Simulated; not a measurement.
# Bi2N4Br2Sr2, LDA: a self-consistent calculation at fixed positions

Program: an electronic-structure code (development build), plane waves with its own PAW datasets. The cell is a known structure type with other elements put in, then strained and with its atoms displaced. It was generated, and needn't be a real material.

## Input

Lengths are in Å, energies in eV and positions fractional. Keys for the starting density, mixing and convergence are left out.

```yaml
crystal:
  lattice:
    - [5.984376, 0.012712, -0.030433]
    - [2.978056, -6.65909, -0.032455]
    - [0.029792, -0.015178, -5.760339]
  atoms:
    - { symbol: Bi, position: [0.082905, 0.854622, 0.725551] }
    - { symbol: Bi, position: [0.948116, 0.173888, 0.249312] }
    - { symbol: "N", position: [0.234343, 0.966877, 0.014951] }
    - { symbol: "N", position: [0.776822, 0.996775, 0.474494] }
    - { symbol: "N", position: [0.725409, 0.032784, 0.978054] }
    - { symbol: "N", position: [0.270859, 0.002097, 0.549461] }
    - { symbol: Br, position: [0.785863, 0.517759, 0.748118] }
    - { symbol: Br, position: [0.27214, 0.463905, 0.259372] }
    - { symbol: Sr, position: [0.412447, 0.20358, 0.756888] }
    - { symbol: Sr, position: [0.546089, 0.82481, 0.234172] }
kpoints:
  mp_grid: { grid: [4, 3, 3], shift: [0.0, 0.0, 0.0] }
magnetization:
  spin_polarized: false
scf:
  occupations: { method: fermi_dirac }
  lower_state_search: "off"
hamiltonian:
  pseudopotentials: { kind: paw }
  xc: lda
basis:
  ecutwfc: 420
```

## Result

- Free energy: -37942.3453 eV per cell, -3794.2345 eV per atom (its zero depends on the PAW datasets)
- Energy extrapolated to zero smearing: -37942.1951 eV per cell
- Valence electrons: 84
- k-points at the start of the run: 19
- Spin: not polarised

Electrons near each atom are the smooth valence density's integral over a sphere (radii in Å: Bi 1.40, N 1.02, Br 1.40, Sr 1.40). The spheres may overlap, only waves up to 11 Å⁻¹ are summed, and the values aren't ionic charges.

| Atom | Electrons |
|---|---|
| Bi 1 | 12.91 |
| Bi 2 | 12.73 |
| N 3 | 4.73 |
| N 4 | 4.55 |
| N 5 | 4.52 |
| N 6 | 4.70 |
| Br 7 | 6.01 |
| Br 8 | 6.02 |
| Sr 9 | 8.24 |
| Sr 10 | 8.25 |

Long-wave Fourier components of the smooth valence density, as its integral over the cell times exp(-iG·r), in electrons:

| h k l | d, Å | Re | Im |
|---|---|---|---|
| 0 1 0 | 6.665 | 26.7 | -2.40 |
| 0 0 1 | 5.760 | -0.89 | 0.79 |
| 1 0 0 | 5.468 | 8.26 | -4.02 |
| 1 1 0 | 5.451 | 7.97 | -3.67 |
| 0 1 1 | 4.370 | -7.14 | 0.19 |
| 0 1 -1 | 4.347 | 6.61 | -2.10 |
| 1 1 1 | 3.982 | -10.4 | -0.95 |
| 1 0 1 | 3.980 | 3.03 | 1.72 |
| 1 0 -1 | 3.951 | -7.95 | -0.02 |
| 1 1 -1 | 3.937 | 9.33 | -1.13 |
| 1 -1 0 | 3.575 | 2.29 | -0.51 |
| 1 2 0 | 3.560 | 9.42 | -0.08 |
| 0 2 0 | 3.333 | 5.76 | 3.57 |
| 1 2 1 | 3.042 | -26.1 | 3.67 |

This state isn't known to be the ground state.
